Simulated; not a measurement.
# Na3SO4As, PBE: a self-consistent calculation at fixed positions

Program: an electronic-structure code (development build), plane waves with its own PAW datasets. The cell is a known structure type with other elements put in, then strained and with its atoms displaced. It was generated, and needn't be a real material.

## Input

Lengths are in Å, energies in eV and positions fractional. Keys for the starting density, mixing and convergence are left out.

```yaml
crystal:
  lattice:
    - [5.12468, -0.000409, 0.004311]
    - [-0.161383, 5.120599, 0.003911]
    - [-0.156654, -0.162006, 5.121889]
  atoms:
    - { symbol: Na, position: [0.476844, 0.497081, 0.013717] }
    - { symbol: Na, position: [0.985801, 0.517628, 0.501502] }
    - { symbol: Na, position: [0.487827, 0.01088, 0.50824] }
    - { symbol: S, position: [0.484474, 0.490123, 0.491164] }
    - { symbol: O, position: [0.297716, 0.311317, 0.312739] }
    - { symbol: O, position: [0.670291, 0.678448, 0.324832] }
    - { symbol: O, position: [0.325052, 0.682956, 0.682449] }
    - { symbol: O, position: [0.670839, 0.306418, 0.673497] }
    - { symbol: As, position: [0.993807, 0.996058, 0.997334] }
kpoints:
  mp_grid: { grid: [4, 4, 4], shift: [0.5, 0.5, 0.0] }
magnetization:
  spin_polarized: false
scf:
  occupations: { method: fermi_dirac }
  lower_state_search: "off"
hamiltonian:
  pseudopotentials: { kind: paw }
  xc: pbe
basis:
  ecutwfc: 420
```

## Result

- Free energy: -12483.2572 eV per cell, -1387.0286 eV per atom (its zero depends on the PAW datasets)
- Energy extrapolated to zero smearing: -12483.1386 eV per cell
- Valence electrons: 72
- k-points at the start of the run: 32
- Spin: not polarised

Electrons near each atom are the smooth valence density's integral over a sphere (radii in Å: Na 1.40, S 1.32, O 0.95, As 1.40). The spheres may overlap, only waves up to 11 Å⁻¹ are summed, and the values aren't ionic charges.

| Atom | Electrons |
|---|---|
| Na 1 | 8.94 |
| Na 2 | 8.91 |
| Na 3 | 9.11 |
| S 4 | 8.14 |
| O 5 | 5.85 |
| O 6 | 5.80 |
| O 7 | 5.78 |
| O 8 | 5.76 |
| As 9 | 13.65 |

Long-wave Fourier components of the smooth valence density, as its integral over the cell times exp(-iG·r), in electrons:

| h k l | d, Å | Re | Im |
|---|---|---|---|
| 0 0 1 | 5.122 | -8.51 | -0.25 |
| 1 0 0 | 5.120 | -8.39 | -1.39 |
| 0 1 0 | 5.118 | -7.65 | -0.01 |
| 1 -1 0 | 3.680 | 10.8 | -0.48 |
| 1 0 -1 | 3.678 | 11.3 | -0.73 |
| 0 1 -1 | 3.678 | 10.7 | -1.47 |
| 1 0 1 | 3.567 | 10.3 | -0.78 |
| 0 1 1 | 3.566 | 10.0 | 1.58 |
| 1 1 0 | 3.562 | 9.92 | 1.98 |
| 1 -1 1 | 2.989 | 26.7 | -11.1 |
| 1 -1 -1 | 2.988 | 25.7 | 17.2 |
| 1 1 -1 | 2.985 | 27.1 | -10.9 |
| 1 1 1 | 2.868 | 25.0 | 13.8 |
| 0 0 2 | 2.561 | 19.2 | -1.56 |

This state isn't known to be the ground state.
